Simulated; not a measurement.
# F12V2Zn2, PBE: a self-consistent calculation at fixed positions

Program: an electronic-structure code (development build), plane waves with its own PAW datasets. The cell is a known structure type with other elements put in, at an estimated volume. It was generated, and needn't be a real material.

## Input

Lengths are in Å, energies in eV and positions fractional. Keys for the starting density, mixing and convergence are left out.

```yaml
crystal:
  lattice:
    - [0.0, 8.64781372, 0.0]
    - [4.9928244, 0.0, 0.0]
    - [0.0, -2.88260424, 4.6028095]
  atoms:
    - { symbol: F, position: [0.434, 0.81, 0.775] }
    - { symbol: F, position: [0.934, 0.31, 0.775] }
    - { symbol: F, position: [0.0755, 0.8315, 0.775] }
    - { symbol: F, position: [0.5755, 0.3315, 0.775] }
    - { symbol: F, position: [0.2655, 0.3585, 0.775] }
    - { symbol: F, position: [0.7655, 0.8585, 0.775] }
    - { symbol: F, position: [0.066, 0.69, 0.225] }
    - { symbol: F, position: [0.566, 0.19, 0.225] }
    - { symbol: F, position: [0.4245, 0.6685, 0.225] }
    - { symbol: F, position: [0.9245, 0.1685, 0.225] }
    - { symbol: F, position: [0.2345, 0.1415, 0.225] }
    - { symbol: F, position: [0.7345, 0.6415, 0.225] }
    - { symbol: V, position: [0.0, 0.0, 0.0] }
    - { symbol: V, position: [0.5, 0.5, 0.0] }
    - { symbol: Zn, position: [0.0, 0.5, 0.5] }
    - { symbol: Zn, position: [0.5, 0.0, 0.5] }
kpoints:
  mp_grid: { grid: [3, 4, 4], shift: [0.0, 0.5, 0.5] }
magnetization:
  spin_polarized: false
scf:
  occupations: { method: cold, width: 0.1681 }
hamiltonian:
  pseudopotentials: { kind: paw }
  xc: pbe
basis:
  ecutwfc: 420
```

## Result

- Free energy: -22171.2299 eV per cell, -1385.7019 eV per atom (its zero depends on the PAW datasets)
- Energy extrapolated to zero smearing: -22171.1600 eV per cell
- Valence electrons: 134
- k-points at the start of the run: 24
- Spin: not polarised

Electrons near each atom are the smooth valence density's integral over a sphere (radii in Å: F 0.96, V 1.40, Zn 1.40). The spheres may overlap, only waves up to 11 Å⁻¹ are summed, and the values aren't ionic charges.

| Atom | Electrons |
|---|---|
| F 1 | 6.71 |
| F 2 | 6.71 |
| F 3 | 6.71 |
| F 4 | 6.71 |
| F 5 | 6.71 |
| F 6 | 6.71 |
| F 7 | 6.71 |
| F 8 | 6.71 |
| F 9 | 6.71 |
| F 10 | 6.71 |
| F 11 | 6.71 |
| F 12 | 6.71 |
| V 13 | 13.61 |
| V 14 | 13.61 |
| Zn 15 | 11.20 |
| Zn 16 | 11.20 |

Long-wave Fourier components of the smooth valence density, as its integral over the cell times exp(-iG·r), in electrons:

| h k l | d, Å | Re | Im |
|---|---|---|---|
| 0 0 1 | 4.603 | 12.5 | 0.00 |
| 1 1 0 | 4.126 | 4.29 | 0.00 |
| 1 -1 0 | 4.126 | 4.29 | 0.00 |
| 2 0 -1 | 4.126 | 4.29 | 0.00 |
| 1 1 -1 | 3.665 | 42.9 | 0.00 |
| 1 -1 -1 | 3.665 | 42.9 | 0.00 |
| 2 0 0 | 3.665 | 42.9 | 0.00 |
| 1 1 1 | 2.698 | 26.1 | 0.00 |
| 1 -1 1 | 2.698 | 26.1 | 0.00 |
| 2 0 -2 | 2.698 | 26.1 | 0.00 |
| 0 2 0 | 2.496 | 1.00 | 0.00 |
| 3 1 -1 | 2.496 | 1.00 | 0.00 |
| 3 -1 -1 | 2.496 | 1.00 | 0.00 |
| 1 1 -2 | 2.328 | -2.63 | 0.00 |

This state isn't known to be the ground state.
